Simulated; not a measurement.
# Pa, PBE: a self-consistent calculation at fixed positions

Program: an electronic-structure code (development build), plane waves with its own PAW datasets. The cell is a known structure type with other elements put in, then strained and with its atoms displaced. It was generated, and needn't be a real material.

## Input

Lengths are in Å, energies in eV and positions fractional. Keys for the starting density, mixing and convergence are left out.

```yaml
crystal:
  lattice:
    - [-0.000722, 2.371242, 2.372892]
    - [2.371739, -0.000352, 2.372522]
    - [2.372032, 2.371165, -0.000645]
  atoms:
    - { symbol: Pa, position: [0.97778, 0.969825, 0.02544] }
kpoints:
  mp_grid: { grid: [7, 7, 7], shift: [0.0, 0.0, 0.0] }
magnetization:
  spin_polarized: false
scf:
  occupations: { method: fermi_dirac }
  lower_state_search: "off"
hamiltonian:
  pseudopotentials: { kind: paw }
  xc: pbe
basis:
  ecutwfc: 420
```

## Result

- Free energy: -13647.7858 eV per cell, -13647.7858 eV per atom (its zero depends on the PAW datasets)
- Energy extrapolated to zero smearing: -13647.7393 eV per cell
- Valence electrons: 13
- k-points at the start of the run: 172
- Spin: not polarised

Electrons near each atom are the smooth valence density's integral over a sphere (radii in Å: Pa 1.40). The spheres may overlap, only waves up to 11 Å⁻¹ are summed, and the values aren't ionic charges.

| Atom | Electrons |
|---|---|
| Pa 1 | 9.90 |

Long-wave Fourier components of the smooth valence density, as its integral over the cell times exp(-iG·r), in electrons:

| h k l | d, Å | Re | Im |
|---|---|---|---|
| 1 0 0 | 2.740 | 3.84 | 0.54 |
| 0 0 1 | 2.740 | 3.83 | -0.62 |
| 0 1 0 | 2.739 | 3.80 | 0.73 |
| 1 1 1 | 2.739 | 3.82 | 0.65 |
| 1 1 0 | 2.373 | 2.60 | 0.89 |
| 0 1 1 | 2.372 | 2.74 | 0.08 |
| 1 0 1 | 2.371 | 2.74 | -0.06 |
| 1 0 -1 | 1.678 | 0.71 | 0.22 |
| 0 1 -1 | 1.677 | 0.70 | 0.26 |
| 1 2 1 | 1.677 | 0.70 | 0.26 |
| 2 1 1 | 1.677 | 0.71 | 0.23 |
| 1 -1 0 | 1.677 | 0.74 | -0.04 |
| 1 1 2 | 1.677 | 0.74 | 0.01 |
| 1 1 -1 | 1.431 | 0.07 | 0.03 |

This state isn't known to be the ground state.
